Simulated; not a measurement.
# SnI3Cu, LDA with spin-orbit coupling: a self-consistent calculation at fixed positions

Program: an electronic-structure code (development build), plane waves with its own PAW datasets. The cell is a known structure type with other elements put in, at an estimated volume. It was generated, and needn't be a real material.

## Input

Lengths are in Å, energies in eV and positions fractional. Keys for the starting density, mixing and convergence are left out.

```yaml
crystal:
  lattice:
    - [6.402253, 0.0, 0.0]
    - [0.0, 6.402253, 0.0]
    - [0.0, 0.0, 6.402253]
  atoms:
    - { symbol: Sn, position: [0.5, 0.5, 0.5] }
    - { symbol: I, position: [0.0, 0.5, 0.5] }
    - { symbol: I, position: [0.5, 0.0, 0.5] }
    - { symbol: I, position: [0.5, 0.5, 0.0] }
    - { symbol: Cu, position: [0.0, 0.0, 0.0], spin: 1, spin_axis: [0.0, 0.0, 1.0] }
kpoints:
  mp_grid: { grid: [3, 3, 3], shift: [0.0, 0.0, 0.0] }
magnetization:
  noncollinear: true
  spin_orbit: true
scf:
  occupations: { method: fermi_dirac, width: 0.1179 }
hamiltonian:
  pseudopotentials: { kind: paw_fr }
  xc: lda
basis:
  ecutwfc: 420
```

## Result

- Free energy: -34510.9910 eV per cell, -6902.1982 eV per atom (its zero depends on the PAW datasets)
- Energy extrapolated to zero smearing: -34510.9304 eV per cell
- Valence electrons: 84
- k-points at the start of the run: 6
- Spin: spinor wavefunctions, with every site's spin moment under 0.01 μB

Electrons near each atom are the smooth valence density's integral over a sphere (radii in Å: Sn 1.40, I 1.40, Cu 1.40). The spheres may overlap, only waves up to 11 Å⁻¹ are summed, and the values aren't ionic charges.

| Atom | Electrons |
|---|---|
| Sn 1 | 11.93 |
| I 2 | 15.01 |
| I 3 | 15.01 |
| I 4 | 15.01 |
| Cu 5 | 17.72 |

Long-wave Fourier components of the smooth valence density, as its integral over the cell times exp(-iG·r), in electrons:

| h k l | d, Å | Re | Im |
|---|---|---|---|
| 0 0 1 | 6.402 | -9.31 | 0.00 |
| 0 1 0 | 6.402 | -9.31 | 0.00 |
| 1 0 0 | 6.402 | -9.31 | 0.00 |
| 0 1 1 | 4.527 | 13.7 | 0.00 |
| 0 1 -1 | 4.527 | 13.7 | 0.00 |
| 1 0 1 | 4.527 | 13.7 | 0.00 |
| 1 0 -1 | 4.527 | 13.7 | 0.00 |
| 1 1 0 | 4.527 | 13.7 | 0.00 |
| 1 -1 0 | 4.527 | 13.7 | 0.00 |
| 1 1 1 | 3.696 | 41.7 | 0.00 |
| 1 1 -1 | 3.696 | 41.7 | 0.00 |
| 1 -1 1 | 3.696 | 41.7 | 0.00 |
| 1 -1 -1 | 3.696 | 41.7 | 0.00 |
| 0 0 2 | 3.201 | 55.4 | 0.00 |

This state isn't known to be the ground state.
